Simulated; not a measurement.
# TlSi, PBE: a self-consistent calculation at fixed positions

Program: an electronic-structure code (development build), plane waves with its own PAW datasets. The cell is a known structure type with other elements put in, at an estimated volume. It was generated, and needn't be a real material.

## Input

Lengths are in Å, energies in eV and positions fractional. Keys for the starting density, mixing and convergence are left out.

```yaml
crystal:
  lattice:
    - [3.530174, 0.0, 0.0]
    - [0.0, 3.530174, 0.0]
    - [0.0, 0.0, 3.530174]
  atoms:
    - { symbol: Tl, position: [0.0, 0.0, 0.0] }
    - { symbol: Si, position: [0.5, 0.5, 0.5] }
kpoints:
  mp_grid: { grid: [5, 5, 5], shift: [0.0, 0.0, 0.0] }
magnetization:
  spin_polarized: false
scf:
  occupations: { method: fermi_dirac }
  lower_state_search: "off"
hamiltonian:
  pseudopotentials: { kind: paw }
  xc: pbe
basis:
  ecutwfc: 420
```

## Result

- Free energy: -12078.7426 eV per cell, -6039.3713 eV per atom (its zero depends on the PAW datasets)
- Energy extrapolated to zero smearing: -12078.7271 eV per cell
- Valence electrons: 17
- k-points at the start of the run: 10
- Spin: not polarised

Electrons near each atom are the smooth valence density's integral over a sphere (radii in Å: Tl 1.40, Si 1.40). The spheres may overlap, only waves up to 11 Å⁻¹ are summed, and the values aren't ionic charges.

| Atom | Electrons |
|---|---|
| Tl 1 | 11.32 |
| Si 2 | 2.90 |

Long-wave Fourier components of the smooth valence density, as its integral over the cell times exp(-iG·r), in electrons:

| h k l | d, Å | Re | Im |
|---|---|---|---|
| 0 0 1 | 3.530 | 6.55 | 0.00 |
| 0 1 0 | 3.530 | 6.55 | 0.00 |
| 1 0 0 | 3.530 | 6.55 | 0.00 |
| 0 1 1 | 2.496 | 5.95 | 0.00 |
| 0 1 -1 | 2.496 | 5.95 | 0.00 |
| 1 0 1 | 2.496 | 5.95 | 0.00 |
| 1 0 -1 | 2.496 | 5.95 | 0.00 |
| 1 1 0 | 2.496 | 5.95 | 0.00 |
| 1 -1 0 | 2.496 | 5.95 | 0.00 |
| 1 1 1 | 2.038 | 3.90 | 0.00 |
| 1 1 -1 | 2.038 | 3.90 | 0.00 |
| 1 -1 1 | 2.038 | 3.90 | 0.00 |
| 1 -1 -1 | 2.038 | 3.90 | 0.00 |
| 0 0 2 | 1.765 | 2.81 | 0.00 |

This state isn't known to be the ground state.
